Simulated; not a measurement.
# GeVO3, HSE06: a self-consistent calculation at fixed positions

Program: an electronic-structure code (development build), plane waves with its own PAW datasets. The cell is a known structure type with other elements put in, at an estimated volume. It was generated, and needn't be a real material.

## Input

Lengths are in Å, energies in eV and positions fractional. Keys for the starting density, mixing and convergence are left out.

```yaml
crystal:
  lattice:
    - [3.65397566, 0.0, 0.0]
    - [0.0, 3.65397566, 0.0]
    - [0.0, 0.0, 3.65397566]
  atoms:
    - { symbol: Ge, position: [0.0, 0.0, 0.0] }
    - { symbol: V, position: [0.5, 0.5, 0.5], spin: 2.0 }
    - { symbol: O, position: [0.0, 0.5, 0.5] }
    - { symbol: O, position: [0.5, 0.0, 0.5] }
    - { symbol: O, position: [0.5, 0.5, 0.0] }
kpoints:
  mp_grid: { grid: [5, 5, 5], shift: [0, 0, 0] }
magnetization:
  spin_polarized: true
scf:
  occupations: { method: fermi_dirac, width: 0.0202 }
hamiltonian:
  pseudopotentials: { kind: paw }
  xc: hse06
basis:
  ecutwfc: 420
```

## Result

- Free energy: -8908.3841 eV per cell, -1781.6768 eV per atom (its zero depends on the PAW datasets)
- Energy extrapolated to zero smearing: -8908.3838 eV per cell
- Valence electrons: 45
- k-points at the start of the run: 10
- Spin: collinear
- Total spin moment of the cell: about 1.0 μB

Electrons near each atom are the smooth valence density's integral over a sphere (radii in Å: Ge 1.40, V 1.40, O 0.95). The spheres may overlap, only waves up to 11 Å⁻¹ are summed, and the values aren't ionic charges. The spin moments are the program's own, from other spheres that don't overlap.

| Atom | Electrons | Spin moment, μB |
|---|---|---|
| Ge 1 | 12.18 | 0.01 |
| V 2 | 14.71 | 0.75 |
| O 3 | 5.87 | 0.00 |
| O 4 | 5.87 | 0.00 |
| O 5 | 5.87 | 0.00 |

Long-wave Fourier components of the smooth valence density, as its integral over the cell times exp(-iG·r), in electrons:

| h k l | d, Å | Re | Im |
|---|---|---|---|
| 0 0 1 | 3.654 | -3.76 | 0.00 |
| 0 1 0 | 3.654 | -3.76 | 0.00 |
| 1 0 0 | 3.654 | -3.76 | 0.00 |
| 0 1 1 | 2.584 | 12.0 | 0.00 |
| 0 1 -1 | 2.584 | 11.9 | 0.00 |
| 1 0 1 | 2.584 | 11.9 | 0.00 |
| 1 0 -1 | 2.584 | 12.0 | 0.00 |
| 1 1 0 | 2.584 | 12.0 | 0.00 |
| 1 -1 0 | 2.584 | 11.9 | 0.00 |
| 1 1 1 | 2.110 | 11.5 | 0.00 |
| 1 1 -1 | 2.110 | 11.5 | 0.00 |
| 1 -1 1 | 2.110 | 11.6 | 0.00 |
| 1 -1 -1 | 2.110 | 11.5 | 0.00 |
| 0 0 2 | 1.827 | 19.8 | 0.00 |

This state isn't known to be the ground state. A hybrid can settle in a wrong state on a partly filled d or f shell, so these values are doubtful.
